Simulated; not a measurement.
# Al2H8Na2, a composed functional: a self-consistent calculation at fixed positions

Program: an electronic-structure code (development build), plane waves with its own PAW datasets. The cell matches entry 1533933 of the Crystallography Open Database, at 1.037 times its volume per atom.

## Input

Lengths are in Å, energies in eV and positions fractional. Keys for the starting density, mixing and convergence are left out.

```yaml
crystal:
  lattice:
    - [-2.52526535, 2.52526535, 5.60214178]
    - [2.52526535, -2.52526535, 5.60214178]
    - [2.52526535, 2.52526535, -5.60214178]
  atoms:
    - { symbol: Al, position: [0.875, 0.625, 0.25] }
    - { symbol: Al, position: [0.125, 0.375, 0.75] }
    - { symbol: H, position: [0.6526, 0.3104, 0.8746] }
    - { symbol: H, position: [0.8104, 0.4358, 0.6578] }
    - { symbol: H, position: [0.9358, 0.778, 0.6254] }
    - { symbol: H, position: [0.278, 0.1526, 0.8422] }
    - { symbol: H, position: [0.3474, 0.6896, 0.1254] }
    - { symbol: H, position: [0.1896, 0.5642, 0.3422] }
    - { symbol: H, position: [0.0642, 0.222, 0.3746] }
    - { symbol: H, position: [0.722, 0.8474, 0.1578] }
    - { symbol: Na, position: [0.375, 0.125, 0.25] }
    - { symbol: Na, position: [0.625, 0.875, 0.75] }
kpoints:
  mp_grid: { grid: [4, 4, 5], shift: [0.5, 0.5, 0.5] }
magnetization:
  spin_polarized: false
scf:
  occupations: { method: gaussian, width: 0.0172 }
  lower_state_search: "off"
hamiltonian:
  pseudopotentials: { kind: paw }
  xc: { exchange: r2scan, correlation: pbesol }
basis:
  ecutwfc: 500
```

## Result

- Free energy: -4198.3436 eV per cell, -349.8620 eV per atom (its zero depends on the PAW datasets)
- Energy extrapolated to zero smearing: -4198.3436 eV per cell
- Valence electrons: 32
- k-points at the start of the run: 40
- Spin: not polarised

Electrons near each atom are the smooth valence density's integral over a sphere (radii in Å: Al 1.40, H 0.66, Na 1.40). The spheres may overlap, only waves up to 11 Å⁻¹ are summed, and the values aren't ionic charges.

| Atom | Electrons |
|---|---|
| Al 1 | 2.38 |
| Al 2 | 2.38 |
| H 3 | 0.71 |
| H 4 | 0.71 |
| H 5 | 0.71 |
| H 6 | 0.71 |
| H 7 | 0.71 |
| H 8 | 0.71 |
| H 9 | 0.71 |
| H 10 | 0.71 |
| Na 11 | 8.18 |
| Na 12 | 8.18 |

Long-wave Fourier components of the smooth valence density, as its integral over the cell times exp(-iG·r), in electrons:

| h k l | d, Å | Re | Im |
|---|---|---|---|
| 0 1 0 | 4.604 | 7.74 | 0.00 |
| 0 1 -1 | 4.604 | 7.74 | 0.00 |
| 1 0 0 | 4.604 | -7.74 | 0.00 |
| 1 0 -1 | 4.604 | 7.74 | 0.00 |
| 0 2 -1 | 3.011 | 14.4 | 0.00 |
| 1 1 0 | 3.011 | -14.4 | 0.00 |
| 2 0 -1 | 3.011 | -14.4 | 0.00 |
| 1 1 -2 | 3.011 | 14.4 | 0.00 |
| 1 2 -2 | 3.003 | 7.49 | 0.00 |
| 1 2 -1 | 3.003 | -7.49 | 0.00 |
| 2 1 -1 | 3.003 | -7.49 | 0.00 |
| 2 1 -2 | 3.003 | -7.49 | 0.00 |
| 2 2 -2 | 2.801 | -11.1 | 0.00 |
| 1 -1 -1 | 2.525 | 9.48 | 0.00 |

This state isn't known to be the ground state.
